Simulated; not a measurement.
# F2S2Ho2, PBE: a self-consistent calculation at fixed positions

Program: an electronic-structure code (development build), plane waves with its own PAW datasets. The cell matches entry 1532171 of the Crystallography Open Database, at 1.006 times its volume per atom.

## Input

Lengths are in Å, energies in eV and positions fractional. Keys for the starting density, mixing and convergence are left out.

```yaml
crystal:
  lattice:
    - [3.771726, 0.0, 0.0]
    - [0.0, 3.771726, 0.0]
    - [0.0, 0.0, 6.831745]
  atoms:
    - { symbol: F, position: [0.75, 0.25, 0.0] }
    - { symbol: F, position: [0.25, 0.75, 0.0] }
    - { symbol: S, position: [0.25, 0.25, 0.6448] }
    - { symbol: S, position: [0.75, 0.75, 0.3552] }
    - { symbol: Ho, position: [0.25, 0.25, 0.22861] }
    - { symbol: Ho, position: [0.75, 0.75, 0.77139] }
kpoints:
  mp_grid: { grid: [5, 5, 3], shift: [0.5, 0.5, 0.5] }
magnetization:
  spin_polarized: false
scf:
  occupations: { method: fermi_dirac }
  lower_state_search: "off"
hamiltonian:
  pseudopotentials: { kind: paw }
  xc: pbe
basis:
  ecutwfc: 420
```

## Result

- Free energy: -26065.3692 eV per cell, -4344.2282 eV per atom (its zero depends on the PAW datasets)
- Energy extrapolated to zero smearing: -26064.6826 eV per cell
- Valence electrons: 68
- k-points at the start of the run: 12
- Spin: not polarised

Electrons near each atom are the smooth valence density's integral over a sphere (radii in Å: F 0.96, S 1.32, Ho 1.40). The spheres may overlap, only waves up to 11 Å⁻¹ are summed, and the values aren't ionic charges.

| Atom | Electrons |
|---|---|
| F 1 | 6.72 |
| F 2 | 6.72 |
| S 3 | 5.37 |
| S 4 | 5.37 |
| Ho 5 | 18.85 |
| Ho 6 | 18.85 |

Long-wave Fourier components of the smooth valence density, as its integral over the cell times exp(-iG·r), in electrons:

| h k l | d, Å | Re | Im |
|---|---|---|---|
| 0 0 1 | 6.832 | 12.0 | 0.00 |
| 0 0 2 | 3.416 | -18.3 | 0.00 |
| 0 1 1 | 3.302 | -23.6 | 0.00 |
| 0 1 -1 | 3.302 | 23.6 | 0.00 |
| 1 0 1 | 3.302 | -23.6 | 0.00 |
| 1 0 -1 | 3.302 | 23.6 | 0.00 |
| 1 1 0 | 2.667 | -18.8 | 0.00 |
| 1 -1 0 | 2.667 | 18.8 | 0.00 |
| 0 1 2 | 2.532 | -9.89 | 0.00 |
| 0 1 -2 | 2.532 | 9.89 | 0.00 |
| 1 0 2 | 2.532 | -9.89 | 0.00 |
| 1 0 -2 | 2.532 | 9.89 | 0.00 |
| 1 1 1 | 2.484 | 8.79 | 0.00 |
| 1 1 -1 | 2.484 | 8.79 | 0.00 |

This state isn't known to be the ground state.
